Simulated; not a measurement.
# TaC, a composed functional: a self-consistent calculation at fixed positions

Program: an electronic-structure code (development build), plane waves with its own PAW datasets. The cell is a known structure type with other elements put in, at an estimated volume. It was generated, and needn't be a real material.

## Input

Lengths are in Å, energies in eV and positions fractional. Keys for the starting density, mixing and convergence are left out.

```yaml
crystal:
  lattice:
    - [0.0, 2.19482, 2.19482]
    - [2.19482, 0.0, 2.19482]
    - [2.19482, 2.19482, 0.0]
  atoms:
    - { symbol: Ta, position: [0.0, 0.0, 0.0] }
    - { symbol: C, position: [0.5, 0.5, 0.5] }
kpoints:
  mp_grid: { grid: [4, 4, 4], shift: [0, 0, 0] }
magnetization:
  spin_polarized: false
scf:
  occupations: { method: fermi_dirac }
hamiltonian:
  pseudopotentials: { kind: paw }
  xc:
    exchange: hjs_pbesol
    correlation: pbesol
    exx: { coeff: 0.286, omega: 0.17 }
basis:
  ecutwfc: 420
```

## Result

The hybrid ran on the mesh above. Its free energy and density were then corrected to a 7×7×7 mesh, by adding the change that a PBEsol run showed between the two meshes.

- Free energy: -10094.0305 eV per cell, -5047.0152 eV per atom (its zero depends on the PAW datasets)
- Valence electrons: 17
- k-points at the start of the run: 8
- Spin: not polarised

Electrons near each atom are the smooth valence density's integral over a sphere (radii in Å: Ta 1.40, C 1.06). The spheres may overlap, only waves up to 11 Å⁻¹ are summed, and the values aren't ionic charges.

| Atom | Electrons |
|---|---|
| Ta 1 | 11.72 |
| C 2 | 4.19 |

Long-wave Fourier components of the smooth valence density, as its integral over the cell times exp(-iG·r), in electrons:

| h k l | d, Å | Re | Im |
|---|---|---|---|
| 0 0 1 | 2.534 | 3.24 | 0.00 |
| 0 1 0 | 2.534 | 3.24 | 0.00 |
| 1 0 0 | 2.534 | 3.24 | 0.00 |
| 1 1 1 | 2.534 | 3.24 | 0.00 |
| 0 1 1 | 2.195 | 5.63 | 0.00 |
| 1 0 1 | 2.195 | 5.63 | 0.00 |
| 1 1 0 | 2.195 | 5.63 | 0.00 |
| 0 1 -1 | 1.552 | 2.26 | 0.00 |
| 1 0 -1 | 1.552 | 2.26 | 0.00 |
| 1 1 2 | 1.552 | 2.26 | 0.00 |
| 1 2 1 | 1.552 | 2.26 | 0.00 |
| 1 -1 0 | 1.552 | 2.26 | 0.00 |
| 2 1 1 | 1.552 | 2.26 | 0.00 |
| 1 1 -1 | 1.323 | 0.70 | 0.00 |

This state isn't known to be the ground state.
